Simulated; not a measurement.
# Rb2PbCl6, Hartree-Fock: a self-consistent calculation at fixed positions

Program: an electronic-structure code (development build), plane waves with its own PAW datasets. The cell is strained, with displaced atoms. It was generated, and needn't be a real material.

## Input

Lengths are in Å, energies in eV and positions fractional. Keys for the starting density, mixing and convergence are left out.

```yaml
crystal:
  lattice:
    - [-0.232043, 5.128138, 4.995688]
    - [5.119182, -0.03081, 4.794455]
    - [5.222312, 5.030036, -0.13394]
  atoms:
    - { symbol: Rb, position: [0.231998, 0.267916, 0.254154] }
    - { symbol: Rb, position: [0.7602, 0.755756, 0.719243] }
    - { symbol: Pb, position: [0.987688, 0.988817, 0.984463] }
    - { symbol: Cl, position: [0.764541, 0.22406, 0.243409] }
    - { symbol: Cl, position: [0.274666, 0.761807, 0.200476] }
    - { symbol: Cl, position: [0.240123, 0.814423, 0.726969] }
    - { symbol: Cl, position: [0.73297, 0.232064, 0.782486] }
    - { symbol: Cl, position: [0.25281, 0.248892, 0.752314] }
    - { symbol: Cl, position: [0.74882, 0.752179, 0.227355] }
kpoints:
  mp_grid: { grid: [2, 2, 2], shift: [0, 0, 0] }
magnetization:
  spin_polarized: false
scf:
  occupations: { method: gaussian, width: 0.033 }
hamiltonian:
  pseudopotentials: { kind: paw }
  xc: hf
basis:
  ecutwfc: 420
```

## Result

The hybrid ran on the mesh above. Its free energy and density were then corrected to a 3×3×3 mesh, by adding the change that a PBE run showed between the two meshes.

- Free energy: -24627.4843 eV per cell, -2736.3871 eV per atom (its zero depends on the PAW datasets)
- Valence electrons: 74
- k-points at the start of the run: 8
- Spin: not polarised

Electrons near each atom are the smooth valence density's integral over a sphere (radii in Å: Rb 1.40, Pb 1.40, Cl 1.28). The spheres may overlap, only waves up to 11 Å⁻¹ are summed, and the values aren't ionic charges.

| Atom | Electrons |
|---|---|
| Rb 1 | 7.43 |
| Rb 2 | 7.43 |
| Pb 3 | 11.96 |
| Cl 4 | 6.26 |
| Cl 5 | 6.25 |
| Cl 6 | 6.33 |
| Cl 7 | 6.32 |
| Cl 8 | 6.26 |
| Cl 9 | 6.31 |

Long-wave Fourier components of the smooth valence density, as the integral over the cell of the density times exp(-iG·r), in electrons:

| h k l | d, Å | Re | Im |
|---|---|---|---|
| 1 0 0 | 6.101 | 11.8 | 0.83 |
| 0 0 1 | 5.950 | 13.1 | 1.09 |
| 0 1 0 | 5.789 | 15.1 | 0.32 |
| 1 1 1 | 5.749 | 12.9 | 2.36 |
| 0 1 1 | 5.277 | 8.98 | 3.49 |
| 1 0 1 | 5.093 | 8.59 | 1.64 |
| 1 1 0 | 4.954 | 7.94 | 0.79 |
| 1 0 -1 | 3.735 | 9.22 | 0.18 |
| 1 -1 0 | 3.710 | 10.6 | 0.60 |
| 1 1 2 | 3.621 | 9.53 | 3.81 |
| 2 1 1 | 3.573 | 9.31 | 2.23 |
| 0 1 -1 | 3.530 | 9.58 | -2.63 |
| 1 2 1 | 3.500 | 10.1 | 3.64 |
| 1 -1 -1 | 3.239 | 1.53 | -0.63 |

This state isn't known to be the ground state.
